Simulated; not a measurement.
# Eu2Cl4, r2SCAN: a self-consistent calculation at fixed positions

Program: an electronic-structure code (development build), plane waves with its own PAW datasets. The cell is a known structure type with other elements put in, at an estimated volume. It was generated, and needn't be a real material.

## Input

Lengths are in Å, energies in eV and positions fractional. Keys for the starting density, mixing and convergence are left out.

```yaml
crystal:
  lattice:
    - [3.47885092, 3.47885092, 0.0]
    - [-3.47885092, 3.47885092, 0.0]
    - [0.0, 0.0, 6.95770185]
  atoms:
    - { symbol: Eu, position: [0.0, 0.0, 0.0], spin: 7.0 }
    - { symbol: Eu, position: [0.5, 0.5, 0.5], spin: 7.0 }
    - { symbol: Cl, position: [0.5, 0.0, 0.25] }
    - { symbol: Cl, position: [0.0, 0.5, 0.75] }
    - { symbol: Cl, position: [0.5, 0.0, 0.75] }
    - { symbol: Cl, position: [0.0, 0.5, 0.25] }
kpoints:
  mp_grid: { grid: [4, 4, 3], shift: [0.5, 0.5, 0.0] }
magnetization:
  spin_polarized: true
scf:
  occupations: { method: gaussian, width: 0.0955 }
hamiltonian:
  pseudopotentials: { kind: paw }
  xc: r2scan
basis:
  ecutwfc: 500
```

## Result

- Free energy: -21910.9935 eV per cell, -3651.8323 eV per atom (its zero depends on the PAW datasets)
- Energy extrapolated to zero smearing: -21910.9935 eV per cell
- Valence electrons: 62
- k-points at the start of the run: 6
- Spin: collinear
- Total spin moment of the cell: about 14.0 μB

Electrons near each atom are the smooth valence density's integral over a sphere (radii in Å: Eu 1.40, Cl 1.28). The spheres may overlap, only waves up to 11 Å⁻¹ are summed, and the values aren't ionic charges. The spin moments are the program's own, from other spheres that don't overlap.

| Atom | Electrons | Spin moment, μB |
|---|---|---|
| Eu 1 | 14.77 | 6.91 |
| Eu 2 | 14.77 | 6.91 |
| Cl 3 | 6.28 | -0.02 |
| Cl 4 | 6.28 | -0.02 |
| Cl 5 | 6.28 | -0.02 |
| Cl 6 | 6.28 | -0.02 |

Long-wave Fourier components of the smooth valence density, as the integral over the cell of the density times exp(-iG·r), in electrons:

| h k l | d, Å | Re | Im |
|---|---|---|---|
| 0 1 1 | 4.017 | 24.0 | 0.00 |
| 0 1 -1 | 4.017 | 24.0 | 0.00 |
| 1 0 1 | 4.017 | 24.0 | 0.00 |
| 1 0 -1 | 4.017 | 24.0 | 0.00 |
| 0 0 2 | 3.479 | 4.85 | 0.00 |
| 1 1 0 | 3.479 | 4.85 | 0.00 |
| 1 -1 0 | 3.479 | 4.85 | 0.00 |
| 1 1 2 | 2.460 | 26.2 | 0.00 |
| 1 1 -2 | 2.460 | 26.2 | 0.00 |
| 1 -1 2 | 2.460 | 26.2 | 0.00 |
| 1 -1 -2 | 2.460 | 26.2 | 0.00 |
| 0 2 0 | 2.460 | 26.2 | 0.00 |
| 2 0 0 | 2.460 | 26.2 | 0.00 |
| 0 1 3 | 2.098 | 13.1 | 0.00 |

This state isn't known to be the ground state.
